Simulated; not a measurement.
# CoCl2, PBE0: a self-consistent calculation at fixed positions

Program: an electronic-structure code (development build), plane waves with its own PAW datasets. The cell is a known structure type with other elements put in, then strained and with its atoms displaced. It was generated, and needn't be a real material.

## Input

Lengths are in Å, energies in eV and positions fractional. Keys for the starting density, mixing and convergence are left out.

```yaml
crystal:
  lattice:
    - [1.788194, 3.156016, 1.9e-05]
    - [-1.795703, 3.160352, -0.026461]
    - [0.046065, -2.130568, 6.001918]
  atoms:
    - { symbol: Co, position: [0.938965, 0.972639, 0.957926] }
    - { symbol: Cl, position: [0.110523, 0.337518, 0.763415] }
    - { symbol: Cl, position: [0.673772, 0.836225, 0.260362] }
kpoints:
  mp_grid: { grid: [4, 4, 2], shift: [0, 0, 0] }
magnetization:
  spin_polarized: false
scf:
  occupations: { method: cold, width: 0.0247 }
hamiltonian:
  pseudopotentials: { kind: paw }
  xc: pbe0
basis:
  ecutwfc: 420
```

## Result

The hybrid ran on the mesh above. Its free energy and density were then corrected to a 6×6×3 mesh, by adding the change that a PBE run showed between the two meshes.

- Free energy: -7285.0096 eV per cell, -2428.3365 eV per atom (its zero depends on the PAW datasets)
- Valence electrons: 31
- k-points at the start of the run: 20
- Spin: not polarised

Electrons near each atom are the smooth valence density's integral over a sphere (radii in Å: Co 1.39, Cl 1.28). The spheres may overlap, only waves up to 11 Å⁻¹ are summed, and the values aren't ionic charges.

| Atom | Electrons |
|---|---|
| Co 1 | 16.17 |
| Cl 2 | 6.29 |
| Cl 3 | 6.11 |

Long-wave Fourier components of the smooth valence density, as its integral over the cell times exp(-iG·r), in electrons:

| h k l | d, Å | Re | Im |
|---|---|---|---|
| 0 0 1 | 5.992 | 15.0 | 3.91 |
| 1 1 -1 | 3.115 | 10.7 | 3.36 |
| 1 0 0 | 3.073 | 12.8 | 5.58 |
| 0 1 0 | 3.065 | 12.4 | 2.22 |
| 0 0 2 | 2.996 | 3.88 | 7.41 |
| 1 1 0 | 2.972 | 3.83 | 5.73 |
| 0 1 -1 | 2.963 | 6.29 | 2.03 |
| 1 0 -1 | 2.934 | 7.47 | -3.10 |
| 1 1 -2 | 2.594 | 16.6 | 1.75 |
| 1 0 1 | 2.570 | 13.4 | 9.88 |
| 0 1 1 | 2.543 | 14.7 | 1.89 |
| 0 1 -2 | 2.376 | 10.1 | -3.72 |
| 1 1 1 | 2.363 | 8.15 | 8.06 |
| 1 0 -2 | 2.344 | 10.0 | -2.43 |

This state isn't known to be the ground state.
